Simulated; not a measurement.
# Pr4Zr2Ag10, PBE: a self-consistent calculation at fixed positions

Program: an electronic-structure code (development build), plane waves with its own PAW datasets. The cell is a known structure type with other elements put in, then strained and with its atoms displaced. It was generated, and needn't be a real material.

## Input

Lengths are in Å, energies in eV and positions fractional. Keys for the starting density, mixing and convergence are left out.

```yaml
crystal:
  lattice:
    - [4.579529, 0.046202, 0.00608]
    - [2.204268, -8.551253, -0.048695]
    - [-0.012328, -0.056687, -9.434042]
  atoms:
    - { symbol: Pr, position: [0.779742, 0.408805, 0.75333] }
    - { symbol: Pr, position: [0.191795, 0.605304, 0.238142] }
    - { symbol: Pr, position: [0.001367, 0.000865, 0.984677] }
    - { symbol: Pr, position: [0.013509, 0.98315, 0.498692] }
    - { symbol: Zr, position: [0.449775, 0.101869, 0.728852] }
    - { symbol: Zr, position: [0.5798, 0.885411, 0.252559] }
    - { symbol: Ag, position: [0.195966, 0.639536, 0.889572] }
    - { symbol: Ag, position: [0.811432, 0.360175, 0.407167] }
    - { symbol: Ag, position: [0.800159, 0.373861, 0.104059] }
    - { symbol: Ag, position: [0.194433, 0.624536, 0.623263] }
    - { symbol: Ag, position: [0.362138, 0.319644, 0.002362] }
    - { symbol: Ag, position: [0.666131, 0.697598, 0.470514] }
    - { symbol: Ag, position: [0.628352, 0.675336, 0.015011] }
    - { symbol: Ag, position: [0.368973, 0.306354, 0.516274] }
    - { symbol: Ag, position: [0.615364, 0.795743, 0.760299] }
    - { symbol: Ag, position: [0.413357, 0.199568, 0.253075] }
kpoints:
  mp_grid: { grid: [4, 2, 2], shift: [0.5, 0.5, 0.0] }
magnetization:
  spin_polarized: false
scf:
  occupations: { method: fermi_dirac }
  lower_state_search: "off"
hamiltonian:
  pseudopotentials: { kind: paw }
  xc: pbe
basis:
  ecutwfc: 420
```

## Result

- Free energy: -112006.3887 eV per cell, -7000.3993 eV per atom (its zero depends on the PAW datasets)
- Energy extrapolated to zero smearing: -112005.3150 eV per cell
- Valence electrons: 266
- k-points at the start of the run: 8
- Spin: not polarised

Electrons near each atom are the smooth valence density's integral over a sphere (radii in Å: Pr 1.40, Zr 1.40, Ag 1.40). The spheres may overlap, only waves up to 11 Å⁻¹ are summed, and the values aren't ionic charges.

| Atom | Electrons |
|---|---|
| Pr 1 | 10.37 |
| Pr 2 | 10.39 |
| Pr 3 | 10.34 |
| Pr 4 | 10.38 |
| Zr 5 | 10.04 |
| Zr 6 | 10.07 |
| Ag 7 | 18.32 |
| Ag 8 | 18.19 |
| Ag 9 | 18.27 |
| Ag 10 | 18.17 |
| Ag 11 | 18.29 |
| Ag 12 | 18.20 |
| Ag 13 | 18.34 |
| Ag 14 | 18.32 |
| Ag 15 | 18.18 |
| Ag 16 | 18.16 |

Long-wave Fourier components of the smooth valence density, as its integral over the cell times exp(-iG·r), in electrons:

| h k l | d, Å | Re | Im |
|---|---|---|---|
| 0 0 1 | 9.434 | 0.80 | 0.72 |
| 0 1 0 | 8.573 | -44.4 | 2.57 |
| 0 1 1 | 6.383 | -39.6 | 3.23 |
| 0 1 -1 | 6.307 | 28.4 | 4.44 |
| 0 0 2 | 4.717 | 26.8 | -0.37 |
| 1 0 0 | 4.446 | -36.9 | 4.66 |
| 1 1 0 | 4.402 | -18.3 | 4.62 |
| 0 2 0 | 4.286 | -48.9 | 0.69 |
| 0 1 2 | 4.154 | -32.2 | -1.51 |
| 0 1 -2 | 4.112 | -15.6 | -11.4 |
| 1 0 -1 | 4.030 | -15.7 | -5.05 |
| 1 0 1 | 4.013 | 10.6 | 0.47 |
| 1 1 1 | 3.990 | -2.71 | 0.39 |
| 1 1 -1 | 3.988 | 16.4 | -6.03 |

This state isn't known to be the ground state.
